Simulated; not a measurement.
# B3N6LiSr4, r2SCAN: a self-consistent calculation at fixed positions

Program: an electronic-structure code (development build), plane waves with its own PAW datasets. The cell is a slab in vacuum. It was generated, and needn't be a real material.

## Input

Lengths are in Å, energies in eV and positions fractional. Keys for the starting density, mixing and convergence are left out.

```yaml
crystal:
  lattice:
    - [6.772774, 0.0, 0.0]
    - [-2.343662, 6.194033, 0.0]
    - [0.0, 0.0, 20.58179155]
  atoms:
    - { symbol: B, position: [0.842598, 0.338813, 0.45839533] }
    - { symbol: B, position: [0.344398, 0.838072, 0.45705281] }
    - { symbol: B, position: [0.10969, 0.085691, 0.5870136] }
    - { symbol: "N", position: [0.920955, 0.242148, 0.4170263] }
    - { symbol: "N", position: [0.242486, 0.923345, 0.4129864] }
    - { symbol: "N", position: [0.762748, 0.432487, 0.50248918] }
    - { symbol: "N", position: [0.438823, 0.748045, 0.50248163] }
    - { symbol: "N", position: [0.929626, 0.914944, 0.5837091] }
    - { symbol: "N", position: [0.295447, 0.272168, 0.58295861] }
    - { symbol: Li, position: [0.610875, 0.592056, 0.58518402] }
    - { symbol: Sr, position: [0.337308, 0.331112, 0.45971864] }
    - { symbol: Sr, position: [0.107937, 0.589683, 0.58342852] }
    - { symbol: Sr, position: [0.840937, 0.834341, 0.46034291] }
    - { symbol: Sr, position: [0.61287, 0.087016, 0.58526977] }
kpoints:
  mp_grid: { grid: [3, 3, 1], shift: [0.5, 0.5, 0.0] }
magnetization:
  spin_polarized: false
scf:
  occupations: { method: cold, width: 0.0282 }
  lower_state_search: "off"
hamiltonian:
  pseudopotentials: { kind: paw }
  xc: r2scan
efield:
  axis: 3
  dipole_correction: true
basis:
  ecutwfc: 500
```

## Result

- Free energy: -17214.3664 eV per cell, -1229.5976 eV per atom (its zero depends on the PAW datasets)
- Energy extrapolated to zero smearing: -17214.3654 eV per cell
- Valence electrons: 82
- k-points at the start of the run: 5
- Spin: not polarised

Electrons near each atom are the smooth valence density's integral over a sphere (radii in Å: B 1.15, N 1.02, Li 1.40, Sr 1.40). The spheres may overlap, only waves up to 11 Å⁻¹ are summed, and the values aren't ionic charges.

| Atom | Electrons |
|---|---|
| B 1 | 4.69 |
| B 2 | 4.13 |
| B 3 | 4.12 |
| N 4 | 5.03 |
| N 5 | 4.90 |
| N 6 | 5.11 |
| N 7 | 5.04 |
| N 8 | 5.05 |
| N 9 | 4.95 |
| Li 10 | 2.50 |
| Sr 11 | 8.01 |
| Sr 12 | 8.00 |
| Sr 13 | 8.02 |
| Sr 14 | 8.00 |

Long-wave Fourier components of the smooth valence density, as its integral over the cell times exp(-iG·r), in electrons:

| h k l | d, Å | Re | Im |
|---|---|---|---|
| 0 0 1 | 20.582 | -73.7 | 6.34 |
| 0 0 2 | 10.291 | 51.9 | -9.26 |
| 0 0 3 | 6.861 | -24.5 | 7.25 |
| 1 0 0 | 6.335 | 3.87 | -2.06 |
| 0 1 0 | 6.194 | 3.95 | -2.07 |
| 1 0 1 | 6.054 | -3.13 | 0.39 |
| 1 0 -1 | 6.054 | -2.36 | 2.17 |
| 0 1 1 | 5.931 | -2.90 | 0.68 |
| 0 1 -1 | 5.931 | -2.36 | 2.05 |
| 1 -1 0 | 5.509 | 1.69 | 0.05 |
| 1 0 2 | 5.394 | 0.43 | 2.29 |
| 1 0 -2 | 5.394 | -0.81 | -0.79 |
| 1 -1 1 | 5.322 | -2.30 | -0.47 |
| 1 -1 -1 | 5.322 | -1.67 | 0.29 |

This state isn't known to be the ground state.
